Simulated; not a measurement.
# ZnFeF3, PBE with spin-orbit coupling: a self-consistent calculation at fixed positions

Program: an electronic-structure code (development build), plane waves with its own PAW datasets. The cell is a known structure type with other elements put in, then strained and with its atoms displaced. It was generated, and needn't be a real material.

## Input

Lengths are in Å, energies in eV and positions fractional. Keys for the starting density, mixing and convergence are left out.

```yaml
crystal:
  lattice:
    - [3.581885, -0.048015, -0.04103]
    - [-0.048015, 3.616698, 0.017559]
    - [-0.04103, 0.017559, 3.66916]
  atoms:
    - { symbol: Zn, position: [0.53084, 0.494437, 0.533092] }
    - { symbol: Fe, position: [0.011661, 0.998061, 0.051466], spin: 4, spin_axis: [0.99984, -0.0134, -0.01145] }
    - { symbol: F, position: [0.45952, 0.471023, 0.013541] }
    - { symbol: F, position: [0.017954, 0.494458, 0.515835] }
    - { symbol: F, position: [0.540461, 0.998471, 0.539292] }
kpoints:
  mp_grid: { grid: [5, 5, 5], shift: [0.0, 0.5, 0.0] }
magnetization:
  noncollinear: true
  spin_orbit: true
scf:
  occupations: { method: fermi_dirac }
hamiltonian:
  pseudopotentials: { kind: paw_fr }
  xc: pbe
basis:
  ecutwfc: 420
```

## Result

- Free energy: -10220.6211 eV per cell, -2044.1242 eV per atom (its zero depends on the PAW datasets)
- Energy extrapolated to zero smearing: -10220.5900 eV per cell
- Valence electrons: 49
- k-points at the start of the run: 125
- Spin: spinor wavefunctions
- Total spin moment of the cell: about (3.3, 0.0, 0.0) μB

Electrons near each atom are the smooth valence density's integral over a sphere (radii in Å: Zn 1.40, Fe 1.40, F 0.96). The spheres may overlap, only waves up to 11 Å⁻¹ are summed, and the values aren't ionic charges. The spin moments are the program's own, under a smooth weight round each atom that overlaps its neighbours', so an atom can show some of a neighbour's spin and they needn't add up to the total.

| Atom | Electrons | Spin moment (x, y, z), μB |
|---|---|---|
| Zn 1 | 13.89 | 0.02, 0.00, 0.00 |
| Fe 2 | 15.00 | 2.89, -0.04, -0.03 |
| F 3 | 6.83 | 0.09, 0.00, 0.00 |
| F 4 | 6.87 | 0.08, 0.00, 0.00 |
| F 5 | 6.85 | 0.08, 0.00, 0.00 |

Long-wave Fourier components of the smooth valence density, as its integral over the cell times exp(-iG·r), in electrons:

| h k l | d, Å | Re | Im |
|---|---|---|---|
| 0 0 1 | 3.668 | -2.88 | -0.55 |
| 0 1 0 | 3.616 | -2.50 | -1.39 |
| 1 0 0 | 3.580 | -2.13 | 0.19 |
| 1 0 -1 | 2.591 | 13.2 | 1.06 |
| 0 1 1 | 2.587 | 12.8 | -4.18 |
| 1 -1 0 | 2.578 | 13.2 | -0.26 |
| 0 1 -1 | 2.563 | 12.7 | 3.38 |
| 1 0 1 | 2.534 | 11.2 | -9.17 |
| 1 1 0 | 2.511 | 12.6 | 1.80 |
| 1 -1 -1 | 2.132 | 14.7 | 2.67 |
| 1 -1 1 | 2.087 | 13.9 | -3.81 |
| 1 1 -1 | 2.081 | 13.8 | 4.15 |
| 1 1 1 | 2.063 | 13.5 | -2.17 |
| 0 0 2 | 1.834 | 22.2 | -10.3 |

This state isn't known to be the ground state.
